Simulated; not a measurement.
# Tb2Pt4, a composed functional: a self-consistent calculation at fixed positions

Program: an electronic-structure code (development build), plane waves with its own PAW datasets. The cell matches entry 1537898 of the Crystallography Open Database, at 1.010 times its volume per atom.

## Input

Lengths are in Å, energies in eV and positions fractional. Keys for the starting density, mixing and convergence are left out.

```yaml
crystal:
  lattice:
    - [0.0, 3.82215507, 3.82215507]
    - [3.82215507, 0.0, 3.82215507]
    - [3.82215507, 3.82215507, 0.0]
  atoms:
    - { symbol: Tb, position: [0.0, 0.0, 0.0], spin: 6.0 }
    - { symbol: Tb, position: [0.25, 0.25, 0.25], spin: 6.0 }
    - { symbol: Pt, position: [0.625, 0.625, 0.625] }
    - { symbol: Pt, position: [0.125, 0.625, 0.625] }
    - { symbol: Pt, position: [0.625, 0.625, 0.125] }
    - { symbol: Pt, position: [0.625, 0.125, 0.625] }
kpoints:
  mp_grid: { grid: [2, 2, 2], shift: [0, 0, 0] }
magnetization:
  spin_polarized: true
scf:
  occupations: { method: fermi_dirac }
hamiltonian:
  pseudopotentials: { kind: paw }
  xc: { preset: r2scan0, exx: 0.129 }
basis:
  ecutwfc: 500
```

## Result

The hybrid ran on the mesh above. Its free energy and density were then corrected to a 4×4×4 mesh, by adding the change that an r2SCAN run showed between the two meshes.

- Free energy: -70058.1371 eV per cell, -11676.3562 eV per atom (its zero depends on the PAW datasets)
- Valence electrons: 110
- k-points at the start of the run: 3
- Spin: collinear
- Total spin moment of the cell: about 12.3 μB

Electrons near each atom are the smooth valence density's integral over a sphere (radii in Å: Tb 1.40, Pt 1.40). The spheres may overlap, only waves up to 11 Å⁻¹ are summed, and the values aren't ionic charges. The spin moments are the program's own, from other spheres that don't overlap.

| Atom | Electrons | Spin moment, μB |
|---|---|---|
| Tb 1 | 16.68 | 5.98 |
| Tb 2 | 16.68 | 5.98 |
| Pt 3 | 17.19 | 0.21 |
| Pt 4 | 17.19 | 0.21 |
| Pt 5 | 17.19 | 0.21 |
| Pt 6 | 17.19 | 0.21 |

Long-wave Fourier components of the smooth valence density, as its integral over the cell times exp(-iG·r), in electrons:

| h k l | d, Å | Re | Im |
|---|---|---|---|
| 0 0 1 | 4.413 | -5.53 | 5.53 |
| 0 1 0 | 4.413 | -5.53 | 5.53 |
| 1 0 0 | 4.413 | -5.53 | 5.53 |
| 1 1 1 | 4.413 | -5.53 | -5.53 |
| 0 1 -1 | 2.703 | 20.8 | 0.00 |
| 1 0 -1 | 2.703 | 20.8 | 0.00 |
| 1 1 2 | 2.703 | 20.8 | 0.00 |
| 1 2 1 | 2.703 | 20.8 | 0.00 |
| 1 -1 0 | 2.703 | 20.8 | 0.00 |
| 2 1 1 | 2.703 | 20.8 | 0.00 |
| 0 1 2 | 2.305 | 20.3 | 20.3 |
| 0 2 1 | 2.305 | 20.3 | 20.3 |
| 1 0 2 | 2.305 | 20.3 | 20.3 |
| 1 1 -1 | 2.305 | 20.3 | -20.3 |

This state isn't known to be the ground state. A hybrid can settle in a wrong state on a partly filled d or f shell, so these values are doubtful.
